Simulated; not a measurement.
# Si2Cr2Te2, a composed functional: a self-consistent calculation at fixed positions

Program: an electronic-structure code (development build), plane waves with its own PAW datasets. The cell is a known structure type with other elements put in, at an estimated volume. It was generated, and needn't be a real material.

## Input

Lengths are in Å, energies in eV and positions fractional. Keys for the starting density, mixing and convergence are left out.

```yaml
crystal:
  lattice:
    - [3.620637, 0.0, 0.0]
    - [0.0, 3.620637, 0.0]
    - [0.0, 0.0, 9.380296]
  atoms:
    - { symbol: Si, position: [0.0, 0.0, 0.0] }
    - { symbol: Si, position: [0.5, 0.5, 0.0] }
    - { symbol: Cr, position: [0.0, 0.5, 0.23], spin: 3.0 }
    - { symbol: Cr, position: [0.5, 0.0, 0.77], spin: -3.0 }
    - { symbol: Te, position: [0.0, 0.5, 0.64] }
    - { symbol: Te, position: [0.5, 0.0, 0.36] }
kpoints:
  mp_grid: { grid: [5, 5, 2], shift: [0, 0, 0] }
magnetization:
  spin_polarized: true
scf:
  occupations: { method: gaussian, width: 0.026 }
hamiltonian:
  pseudopotentials: { kind: paw }
  xc:
    exchange: pbe
    correlation: pbe
    exx: { coeff: 0.126, omega: 0.204 }
basis:
  ecutwfc: 420
```

## Result

- Free energy: -21990.3194 eV per cell, -3665.0532 eV per atom (its zero depends on the PAW datasets)
- Energy extrapolated to zero smearing: -21990.3183 eV per cell
- Valence electrons: 68
- k-points at the start of the run: 12
- Spin: collinear
- Total spin moment of the cell: about 0.0 μB

Electrons near each atom are the smooth valence density's integral over a sphere (radii in Å: Si 1.40, Cr 1.40, Te 1.40). The spheres may overlap, only waves up to 11 Å⁻¹ are summed, and the values aren't ionic charges. The spin moments are the program's own, from other spheres that don't overlap.

| Atom | Electrons | Spin moment, μB |
|---|---|---|
| Si 1 | 3.32 | 0.00 |
| Si 2 | 3.32 | 0.00 |
| Cr 3 | 13.06 | 3.33 |
| Cr 4 | 13.06 | -3.33 |
| Te 5 | 14.11 | 0.25 |
| Te 6 | 14.11 | -0.25 |

Long-wave Fourier components of the smooth valence density, as its integral over the cell times exp(-iG·r), in electrons:

| h k l | d, Å | Re | Im |
|---|---|---|---|
| 0 0 1 | 9.380 | -8.74 | 0.00 |
| 0 0 2 | 4.690 | -22.5 | 0.00 |
| 0 1 1 | 3.378 | 0.00 | 4.03 |
| 0 1 -1 | 3.378 | 0.00 | -4.03 |
| 1 0 1 | 3.378 | 0.00 | -4.03 |
| 1 0 -1 | 3.378 | 0.00 | 4.03 |
| 0 0 3 | 3.127 | 12.2 | 0.00 |
| 0 1 2 | 2.866 | 0.00 | 22.2 |
| 0 1 -2 | 2.866 | 0.00 | -22.2 |
| 1 0 2 | 2.866 | 0.00 | -22.2 |
| 1 0 -2 | 2.866 | 0.00 | 22.2 |
| 1 1 0 | 2.560 | -31.7 | 0.00 |
| 1 -1 0 | 2.560 | -31.7 | 0.00 |
| 1 1 1 | 2.470 | 8.71 | 0.00 |

This state isn't known to be the ground state.
